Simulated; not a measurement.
# Zr4P4, a composed functional: a self-consistent calculation at fixed positions

Program: an electronic-structure code (development build), plane waves with its own PAW datasets. The cell is a known structure type with other elements put in, at an estimated volume. It was generated, and needn't be a real material.

## Input

Lengths are in Å, energies in eV and positions fractional. Keys for the starting density, mixing and convergence are left out.

```yaml
crystal:
  lattice:
    - [1.817037, 3.1472, 0.0]
    - [-1.817037, 3.1472, 0.0]
    - [0.0, 0.0, 12.292226]
  atoms:
    - { symbol: Zr, position: [0.33333, 0.33334, 0.117] }
    - { symbol: Zr, position: [0.66666, 0.66667, 0.617] }
    - { symbol: Zr, position: [0.33333, 0.33334, 0.383] }
    - { symbol: Zr, position: [0.66667, 0.66667, 0.883] }
    - { symbol: P, position: [0.0, 0.0, 0.0] }
    - { symbol: P, position: [0.0, 0.0, 0.5] }
    - { symbol: P, position: [0.66667, 0.66666, 0.25] }
    - { symbol: P, position: [0.33334, 0.33333, 0.75] }
kpoints:
  mp_grid: { grid: [4, 4, 1], shift: [0, 0, 0] }
magnetization:
  spin_polarized: false
scf:
  occupations: { method: fermi_dirac }
hamiltonian:
  pseudopotentials: { kind: paw }
  xc: { preset: r2scan0, exx: 0.054 }
basis:
  ecutwfc: 500
```

## Result

The hybrid ran on the mesh above. Its free energy and density were then corrected to a 6×6×2 mesh, by adding the change that an r2SCAN run showed between the two meshes.

- Free energy: -19828.2962 eV per cell, -2478.5370 eV per atom (its zero depends on the PAW datasets)
- Valence electrons: 68
- k-points at the start of the run: 4
- Spin: not polarised

Electrons near each atom are the smooth valence density's integral over a sphere (radii in Å: Zr 1.40, P 1.39). The spheres may overlap, only waves up to 11 Å⁻¹ are summed, and the values aren't ionic charges.

| Atom | Electrons |
|---|---|
| Zr 1 | 10.20 |
| Zr 2 | 10.20 |
| Zr 3 | 10.20 |
| Zr 4 | 10.20 |
| P 5 | 5.15 |
| P 6 | 5.15 |
| P 7 | 4.86 |
| P 8 | 4.86 |

Long-wave Fourier components of the smooth valence density, as its integral over the cell times exp(-iG·r), in electrons:

| h k l | d, Å | Re | Im |
|---|---|---|---|
| 0 0 2 | 6.146 | 3.93 | 0.00 |
| 0 1 0 | 3.147 | -10.4 | 0.00 |
| 1 0 0 | 3.147 | -10.4 | 0.00 |
| 1 1 0 | 3.147 | -10.4 | 0.00 |
| 0 0 4 | 3.073 | -15.8 | 0.00 |
| 0 1 1 | 3.049 | -10.7 | 0.00 |
| 0 1 -1 | 3.049 | 10.7 | 0.00 |
| 1 0 1 | 3.049 | -10.7 | 0.00 |
| 1 0 -1 | 3.049 | 10.7 | 0.00 |
| 1 1 1 | 3.049 | 10.7 | 0.00 |
| 1 1 -1 | 3.049 | -10.7 | 0.00 |
| 0 1 2 | 2.801 | 3.58 | 0.00 |
| 0 1 -2 | 2.801 | 3.58 | 0.00 |
| 1 0 2 | 2.801 | 3.58 | 0.00 |

This state isn't known to be the ground state.
